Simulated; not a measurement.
# Mn2S2, PBE +U: a self-consistent calculation at fixed positions

Program: an electronic-structure code (development build), plane waves with its own PAW datasets. The cell is a known structure type with other elements put in, at an estimated volume. It was generated, and needn't be a real material.

## Input

Lengths are in Å, energies in eV and positions fractional. Keys for the starting density, mixing and convergence are left out.

```yaml
crystal:
  lattice:
    - [5.36299758, 2.68149879, 2.68149879]
    - [2.68149879, 5.36299758, 2.68149879]
    - [2.68149879, 2.68149879, 5.36299758]
  atoms:
    - { symbol: Mn, position: [0.0, 0.0, 0.0], spin: 5.0 }
    - { symbol: Mn, position: [0.5, 0.5, 0.5], spin: -5.0 }
    - { symbol: S, position: [0.25, 0.25, 0.25] }
    - { symbol: S, position: [0.75, 0.75, 0.75] }
kpoints:
  mp_grid: { grid: [6, 6, 6], shift: [0.0, 0.0, 0.0] }
magnetization:
  spin_polarized: true
scf:
  occupations: { method: fermi_dirac }
hamiltonian:
  pseudopotentials: { kind: paw }
  xc: pbe
  hubbard:
    projectors: all-electron-ortho-atomic
    sites: [{ species: Mn, l: d, u_eff: 6.45 }]
basis:
  ecutwfc: 420
```

## Result

- Free energy: -9601.7161 eV per cell, -2400.4290 eV per atom (its zero depends on the PAW datasets)
- Energy extrapolated to zero smearing: -9601.7161 eV per cell
- Valence electrons: 42
- k-points at the start of the run: 32
- Spin: collinear
- Total spin moment of the cell: about 0.0 μB

Electrons near each atom are the smooth valence density's integral over a sphere (radii in Å: Mn 1.40, S 1.32). The spheres may overlap, only waves up to 11 Å⁻¹ are summed, and the values aren't ionic charges. The spin moments are the program's own, from other spheres that don't overlap.

| Atom | Electrons | Spin moment, μB |
|---|---|---|
| Mn 1 | 13.72 | 4.58 |
| Mn 2 | 13.72 | -4.58 |
| S 3 | 5.41 | 0.00 |
| S 4 | 5.41 | 0.00 |

Long-wave Fourier components of the smooth valence density, as its integral over the cell times exp(-iG·r), in electrons:

| h k l | d, Å | Re | Im |
|---|---|---|---|
| 0 1 1 | 3.096 | 15.2 | 0.00 |
| 1 0 1 | 3.096 | 15.2 | 0.00 |
| 1 1 0 | 3.096 | 15.2 | 0.00 |
| 2 2 2 | 3.096 | 15.2 | 0.00 |
| 1 1 2 | 2.682 | 23.4 | 0.00 |
| 1 2 1 | 2.682 | 23.4 | 0.00 |
| 2 1 1 | 2.682 | 23.4 | 0.00 |
| 3 2 3 | 1.896 | 15.5 | 0.00 |
| 0 1 -1 | 1.896 | 15.5 | 0.00 |
| 1 0 -1 | 1.896 | 15.5 | 0.00 |
| 1 -1 0 | 1.896 | 15.5 | 0.00 |
| 3 3 2 | 1.896 | 15.5 | 0.00 |
| 2 3 3 | 1.896 | 15.5 | 0.00 |
| 0 0 2 | 1.617 | 11.7 | 0.00 |

This state isn't known to be the ground state.
